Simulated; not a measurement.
# La2Fe2As2O2, r2SCAN with spin-orbit coupling: a self-consistent calculation at fixed positions

Program: an electronic-structure code (development build), plane waves with its own PAW datasets. The cell is strained, with displaced atoms. It was generated, and needn't be a real material.

## Input

Lengths are in Å, energies in eV and positions fractional. Keys for the starting density, mixing and convergence are left out.

```yaml
crystal:
  lattice:
    - [4.039582, 0.036085, -0.061959]
    - [0.036085, 4.073322, -0.0413]
    - [-0.13421, -0.089461, 8.887132]
  atoms:
    - { symbol: La, position: [0.250663, 0.246676, 0.147224] }
    - { symbol: La, position: [0.755804, 0.746357, 0.857993] }
    - { symbol: Fe, position: [0.750645, 0.269969, 0.505407], spin: 4, spin_axis: [-0.0151, -0.01006, 0.99984] }
    - { symbol: Fe, position: [0.243325, 0.75344, 0.494398], spin: -4, spin_axis: [-0.0151, -0.01006, 0.99984] }
    - { symbol: As, position: [0.252498, 0.247001, 0.65239] }
    - { symbol: As, position: [0.754556, 0.749254, 0.34899] }
    - { symbol: O, position: [0.759361, 0.262893, 0.99721] }
    - { symbol: O, position: [0.271022, 0.749513, 0.999799] }
kpoints:
  mp_grid: { grid: [5, 5, 2], shift: [0.5, 0.0, 0.5] }
magnetization:
  noncollinear: true
  spin_orbit: true
scf:
  occupations: { method: gaussian, width: 0.0101 }
hamiltonian:
  pseudopotentials: { kind: paw_fr }
  xc: r2scan
basis:
  ecutwfc: 500
```

## Result

- Free energy: -32341.1092 eV per cell, -4042.6386 eV per atom (its zero depends on the PAW datasets)
- Energy extrapolated to zero smearing: -32341.1090 eV per cell
- Valence electrons: 96
- k-points at the start of the run: 50
- Spin: spinor wavefunctions
- Total spin moment of the cell: about (0.0, 0.0, 0.1) μB

Electrons near each atom are the smooth valence density's integral over a sphere (radii in Å: La 1.40, Fe 1.40, As 1.40, O 0.95). The spheres may overlap, only waves up to 11 Å⁻¹ are summed, and the values aren't ionic charges. The spin moments are the program's own, under a smooth weight round each atom that overlaps its neighbours', so an atom can show some of a neighbour's spin and they needn't add up to the total.

| Atom | Electrons | Spin moment (x, y, z), μB |
|---|---|---|
| La 1 | 8.21 | 0.00, 0.00, 0.00 |
| La 2 | 8.24 | 0.00, 0.00, 0.00 |
| Fe 3 | 15.61 | -0.04, -0.03, 2.69 |
| Fe 4 | 15.63 | 0.04, 0.03, -2.64 |
| As 5 | 14.37 | 0.00, 0.00, 0.01 |
| As 6 | 14.40 | 0.00, 0.00, -0.01 |
| O 7 | 5.73 | 0.00, 0.00, -0.01 |
| O 8 | 5.73 | 0.00, 0.00, 0.01 |

Long-wave Fourier components of the smooth valence density, as its integral over the cell times exp(-iG·r), in electrons:

| h k l | d, Å | Re | Im |
|---|---|---|---|
| 0 0 1 | 8.883 | -23.5 | -0.02 |
| 0 0 2 | 4.441 | 26.4 | 0.43 |
| 0 1 0 | 4.072 | -1.66 | 0.13 |
| 1 0 0 | 4.038 | 0.56 | 0.04 |
| 0 1 -1 | 3.730 | -10.2 | 0.03 |
| 1 0 -1 | 3.718 | -10.0 | 0.35 |
| 0 1 1 | 3.674 | 11.8 | -0.06 |
| 1 0 1 | 3.635 | 8.22 | -0.16 |
| 1 0 -2 | 3.034 | 25.8 | -0.18 |
| 0 1 -2 | 3.032 | 26.9 | 0.82 |
| 0 1 2 | 2.972 | -29.6 | 0.23 |
| 0 0 3 | 2.961 | -1.30 | 0.32 |
| 1 0 2 | 2.944 | -24.8 | 1.05 |
| 1 1 0 | 2.892 | 3.81 | -2.24 |

This state isn't known to be the ground state.
